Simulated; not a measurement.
# Eu2Rh6B4, PBE +U: a self-consistent calculation at fixed positions

Program: an electronic-structure code (development build), plane waves with its own PAW datasets. The cell is a known structure type with other elements put in, at an estimated volume. It was generated, and needn't be a real material.

## Input

Lengths are in Å, energies in eV and positions fractional. Keys for the starting density, mixing and convergence are left out.

```yaml
crystal:
  lattice:
    - [5.5968657, 0.0, 0.0]
    - [-5.5968657, 9.69405786, 0.0]
    - [0.0, 0.0, 3.20670834]
  atoms:
    - { symbol: Eu, position: [0.0, 0.0, 0.0], spin: 7.0 }
    - { symbol: Eu, position: [0.0, 0.5, 0.0], spin: 7.0 }
    - { symbol: Rh, position: [0.5, 0.0, 0.5], spin: 1.0 }
    - { symbol: Rh, position: [0.5, 0.5, 0.5], spin: 1.0 }
    - { symbol: Rh, position: [0.5, 0.25, 0.5], spin: 1.0 }
    - { symbol: Rh, position: [0.5, 0.75, 0.5], spin: 1.0 }
    - { symbol: Rh, position: [0.0, 0.25, 0.5], spin: 1.0 }
    - { symbol: Rh, position: [0.0, 0.75, 0.5], spin: 1.0 }
    - { symbol: B, position: [0.33333, 0.333335, 0.0], spin: 0.0 }
    - { symbol: B, position: [0.33333, 0.833335, 0.0], spin: 0.0 }
    - { symbol: B, position: [0.66667, 0.166665, 0.0], spin: 0.0 }
    - { symbol: B, position: [0.66667, 0.666665, 0.0], spin: 0.0 }
kpoints:
  mp_grid: { grid: [4, 2, 6], shift: [0.0, 0.5, 0.5] }
magnetization:
  spin_polarized: true
scf:
  occupations: { method: cold, width: 0.1612 }
hamiltonian:
  pseudopotentials: { kind: paw }
  xc: pbe
  hubbard:
    projectors: all-electron-ortho-atomic
    sites: [{ species: Eu, l: f, u_eff: 3.29 }]
basis:
  ecutwfc: 420
```

## Result

- Free energy: -56579.7410 eV per cell, -4714.9784 eV per atom (its zero depends on the PAW datasets)
- Energy extrapolated to zero smearing: -56579.7552 eV per cell
- Valence electrons: 148
- k-points at the start of the run: 12
- Spin: collinear
- Total spin moment of the cell: about 13.9 μB

Electrons near each atom are the smooth valence density's integral over a sphere (radii in Å: Eu 1.40, Rh 1.40, B 1.15). The spheres may overlap, only waves up to 11 Å⁻¹ are summed, and the values aren't ionic charges. The spin moments are the program's own, from other spheres that don't overlap.

| Atom | Electrons | Spin moment, μB |
|---|---|---|
| Eu 1 | 14.90 | 6.82 |
| Eu 2 | 14.90 | 6.82 |
| Rh 3 | 16.40 | -0.02 |
| Rh 4 | 16.40 | -0.02 |
| Rh 5 | 16.41 | -0.02 |
| Rh 6 | 16.41 | -0.02 |
| Rh 7 | 16.41 | -0.02 |
| Rh 8 | 16.41 | -0.02 |
| B 9 | 2.78 | 0.00 |
| B 10 | 2.78 | 0.00 |
| B 11 | 2.78 | 0.00 |
| B 12 | 2.78 | 0.00 |

Long-wave Fourier components of the smooth valence density, as its integral over the cell times exp(-iG·r), in electrons:

| h k l | d, Å | Re | Im |
|---|---|---|---|
| 0 2 0 | 4.847 | -5.99 | 0.00 |
| 1 0 0 | 4.847 | -5.99 | 0.00 |
| 1 -2 0 | 4.847 | -5.99 | 0.00 |
| 0 0 1 | 3.207 | -41.1 | 0.00 |
| 1 2 0 | 2.798 | 2.49 | 0.00 |
| 1 -4 0 | 2.798 | 2.49 | 0.00 |
| 2 -2 0 | 2.798 | 2.50 | 0.00 |
| 0 2 1 | 2.674 | 34.6 | 0.00 |
| 0 2 -1 | 2.674 | 34.6 | 0.00 |
| 1 0 1 | 2.674 | 34.6 | 0.00 |
| 1 0 -1 | 2.674 | 34.6 | 0.00 |
| 1 -2 1 | 2.674 | 34.6 | 0.00 |
| 1 -2 -1 | 2.674 | 34.6 | 0.00 |
| 0 4 0 | 2.424 | 65.6 | 0.00 |

This state isn't known to be the ground state.
